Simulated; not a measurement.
# Cu2AlSe4, PBE: a self-consistent calculation at fixed positions

Program: an electronic-structure code (development build), plane waves with its own PAW datasets. The cell is a crystal's, with a point defect. It was generated, and needn't be a real material.

## Input

Lengths are in Å, energies in eV and positions fractional. Keys for the starting density, mixing and convergence are left out.

```yaml
crystal:
  lattice:
    - [0.002551, 5.599387, 0.001159]
    - [5.601163, 0.002551, -0.000383]
    - [2.802238, 2.799813, -5.587877]
  atoms:
    - { symbol: Cu, position: [0.021739, 0.025263, 0.969608] }
    - { symbol: Cu, position: [0.734028, 0.220688, 0.531146] }
    - { symbol: Al, position: [0.249869, 0.739559, 0.509192] }
    - { symbol: Se, position: [0.33282, 0.3788, 0.765515] }
    - { symbol: Se, position: [0.650989, 0.111544, 0.236721] }
    - { symbol: Se, position: [0.873492, 0.851695, 0.74054] }
    - { symbol: Se, position: [0.107348, 0.63603, 0.22709] }
kpoints:
  mp_grid: { grid: [4, 4, 3], shift: [0.0, 0.0, 0.0] }
magnetization:
  spin_polarized: false
scf:
  occupations: { method: fermi_dirac }
  lower_state_search: "off"
hamiltonian:
  pseudopotentials: { kind: paw }
  xc: pbe
basis:
  ecutwfc: 420
```

## Result

- Free energy: -35665.3639 eV per cell, -5095.0520 eV per atom (its zero depends on the PAW datasets)
- Energy extrapolated to zero smearing: -35665.2613 eV per cell
- Valence electrons: 105
- k-points at the start of the run: 26
- Spin: not polarised

Electrons near each atom are the smooth valence density's integral over a sphere (radii in Å: Cu 1.40, Al 1.40, Se 1.40). The spheres may overlap, only waves up to 11 Å⁻¹ are summed, and the values aren't ionic charges.

| Atom | Electrons |
|---|---|
| Cu 1 | 18.80 |
| Cu 2 | 18.39 |
| Al 3 | 2.26 |
| Se 4 | 15.21 |
| Se 5 | 14.95 |
| Se 6 | 15.04 |
| Se 7 | 14.89 |

Long-wave Fourier components of the smooth valence density, as its integral over the cell times exp(-iG·r), in electrons:

| h k l | d, Å | Re | Im |
|---|---|---|---|
| 0 0 1 | 5.588 | 1.97 | 6.89 |
| 0 1 1 | 5.008 | 15.1 | 11.9 |
| 0 1 0 | 5.007 | 19.5 | -14.8 |
| 1 0 0 | 5.007 | 20.6 | 13.5 |
| 1 0 1 | 5.005 | 19.7 | -16.3 |
| 1 1 1 | 3.962 | -0.86 | -5.23 |
| 1 -1 0 | 3.958 | -0.92 | 4.48 |
| 1 1 0 | 3.232 | 25.2 | 44.8 |
| 1 1 2 | 3.232 | 38.7 | -44.7 |
| 1 -1 -1 | 3.231 | 29.0 | -44.7 |
| 1 -1 1 | 3.229 | 26.5 | 43.4 |
| 1 0 -1 | 3.102 | 13.9 | -20.1 |
| 0 1 2 | 3.102 | 15.0 | -14.6 |
| 0 1 -1 | 3.102 | 6.95 | 10.1 |

This state isn't known to be the ground state.
